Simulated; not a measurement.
# O4YGaBi2, a composed functional: a self-consistent calculation at fixed positions

Program: an electronic-structure code (development build), plane waves with its own PAW datasets. The cell is a known structure type with other elements put in, then strained and with its atoms displaced. It was generated, and needn't be a real material.

## Input

Lengths are in Å, energies in eV and positions fractional. Keys for the starting density, mixing and convergence are left out.

```yaml
crystal:
  lattice:
    - [3.754516, 0.05288, -0.011875]
    - [0.05288, 3.64344, 0.018872]
    - [-0.02741, 0.04356, 8.550827]
  atoms:
    - { symbol: O, position: [0.443509, 0.935823, 0.830791] }
    - { symbol: O, position: [0.068817, 0.534106, 0.854274] }
    - { symbol: O, position: [0.52149, 0.020292, 0.160159] }
    - { symbol: O, position: [0.081355, 0.450058, 0.174583] }
    - { symbol: "Y", position: [0.957336, 0.003543, 0.016] }
    - { symbol: Ga, position: [0.96689, 0.006807, 0.459324] }
    - { symbol: Bi, position: [0.501109, 0.547566, 0.693132] }
    - { symbol: Bi, position: [0.52335, 0.476965, 0.284986] }
kpoints:
  mp_grid: { grid: [5, 5, 2], shift: [0.0, 0.0, 0.5] }
magnetization:
  spin_polarized: false
scf:
  occupations: { method: fermi_dirac }
  lower_state_search: "off"
hamiltonian:
  pseudopotentials: { kind: paw }
  xc: { exchange: r2scan, correlation: pbe }
basis:
  ecutwfc: 500
```

## Result

- Free energy: -34740.5636 eV per cell, -4342.5704 eV per atom (its zero depends on the PAW datasets)
- Energy extrapolated to zero smearing: -34740.5256 eV per cell
- Valence electrons: 78
- k-points at the start of the run: 25
- Spin: not polarised

Electrons near each atom are the smooth valence density's integral over a sphere (radii in Å: O 0.95, Y 1.40, Ga 1.40, Bi 1.40). The spheres may overlap, only waves up to 11 Å⁻¹ are summed, and the values aren't ionic charges.

| Atom | Electrons |
|---|---|
| O 1 | 5.86 |
| O 2 | 5.76 |
| O 3 | 5.94 |
| O 4 | 5.93 |
| Y 5 | 9.15 |
| Ga 6 | 11.91 |
| Bi 7 | 13.10 |
| Bi 8 | 13.31 |

Long-wave Fourier components of the smooth valence density, as its integral over the cell times exp(-iG·r), in electrons:

| h k l | d, Å | Re | Im |
|---|---|---|---|
| 0 0 1 | 8.550 | 2.26 | -4.94 |
| 0 0 2 | 4.275 | -10.4 | 2.05 |
| 1 0 0 | 3.753 | -3.55 | -0.38 |
| 0 1 0 | 3.642 | -1.95 | 1.64 |
| 1 0 -1 | 3.445 | -1.68 | -0.64 |
| 1 0 1 | 3.428 | 5.16 | -6.43 |
| 0 1 1 | 3.364 | -6.61 | -2.06 |
| 0 1 -1 | 3.338 | 9.34 | 2.42 |
| 0 0 3 | 2.850 | -7.79 | -3.73 |
| 1 0 -2 | 2.830 | 24.2 | -2.14 |
| 1 0 2 | 2.811 | 25.6 | 10.1 |
| 0 1 2 | 2.787 | 21.6 | 2.37 |
| 0 1 -2 | 2.758 | 25.2 | -4.67 |
| 1 1 0 | 2.652 | 11.4 | 1.98 |

This state isn't known to be the ground state.
